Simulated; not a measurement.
# Sb3O10, PBE: a self-consistent calculation at fixed positions

Program: an electronic-structure code (development build), plane waves with its own PAW datasets. The cell is a crystal's, with a point defect. It was generated, and needn't be a real material.

## Input

Lengths are in Å, energies in eV and positions fractional. Keys for the starting density, mixing and convergence are left out.

```yaml
crystal:
  lattice:
    - [0.00045, 4.66947, 0.00701]
    - [6.170203, -2.33414, -0.001492]
    - [1.270937, -0.007596, -5.141449]
  atoms:
    - { symbol: Sb, position: [0.407502, 0.293843, 0.703719] }
    - { symbol: Sb, position: [0.099728, 0.749319, 0.779436] }
    - { symbol: Sb, position: [0.849308, 0.279164, 0.210739] }
    - { symbol: O, position: [0.398876, 0.612778, 0.626141] }
    - { symbol: O, position: [0.771624, 0.370933, 0.88995] }
    - { symbol: O, position: [0.655838, 0.405244, 0.334545] }
    - { symbol: O, position: [0.243716, 0.584333, 0.168178] }
    - { symbol: O, position: [0.810225, 0.78188, 0.980818] }
    - { symbol: O, position: [0.033557, 0.207526, 0.556091] }
    - { symbol: O, position: [0.154299, 0.202194, 0.064002] }
    - { symbol: O, position: [0.994555, 0.819097, 0.441423] }
    - { symbol: O, position: [0.45292, 0.998385, 0.764199] }
    - { symbol: O, position: [0.602437, 0.982185, 0.222126] }
kpoints:
  mp_grid: { grid: [4, 3, 4], shift: [0.5, 0.0, 0.0] }
magnetization:
  spin_polarized: false
scf:
  occupations: { method: fermi_dirac }
  lower_state_search: "off"
hamiltonian:
  pseudopotentials: { kind: paw }
  xc: pbe
basis:
  ecutwfc: 420
```

## Result

- Free energy: -25102.6548 eV per cell, -1930.9734 eV per atom (its zero depends on the PAW datasets)
- Energy extrapolated to zero smearing: -25102.3825 eV per cell
- Valence electrons: 105
- k-points at the start of the run: 24
- Spin: not polarised

Electrons near each atom are the smooth valence density's integral over a sphere (radii in Å: Sb 1.40, O 0.95). The spheres may overlap, only waves up to 11 Å⁻¹ are summed, and the values aren't ionic charges.

| Atom | Electrons |
|---|---|
| Sb 1 | 13.85 |
| Sb 2 | 14.09 |
| Sb 3 | 15.36 |
| O 4 | 5.51 |
| O 5 | 5.97 |
| O 6 | 5.94 |
| O 7 | 5.37 |
| O 8 | 5.50 |
| O 9 | 5.74 |
| O 10 | 5.66 |
| O 11 | 5.47 |
| O 12 | 5.75 |
| O 13 | 5.44 |

Long-wave Fourier components of the smooth valence density, as its integral over the cell times exp(-iG·r), in electrons:

| h k l | d, Å | Re | Im |
|---|---|---|---|
| 0 1 0 | 5.991 | -5.51 | -12.1 |
| 0 0 1 | 5.142 | 3.60 | 7.85 |
| 0 1 1 | 4.466 | -9.28 | 1.79 |
| 1 0 0 | 4.352 | 6.01 | -1.02 |
| 1 -1 0 | 4.349 | -7.90 | -7.45 |
| 0 1 -1 | 3.508 | 9.54 | -0.33 |
| 1 -1 -1 | 3.478 | -24.1 | -6.70 |
| 1 0 1 | 3.469 | 23.1 | -1.72 |
| 1 0 -1 | 3.192 | -14.1 | 12.4 |
| 1 -1 1 | 3.183 | 10.4 | 8.51 |
| 1 1 0 | 3.036 | 9.43 | 6.77 |
| 1 -2 0 | 3.034 | -5.77 | 3.34 |
| 0 2 0 | 2.995 | -25.7 | 9.44 |
| 0 2 1 | 2.909 | -0.92 | -9.08 |

This state isn't known to be the ground state.
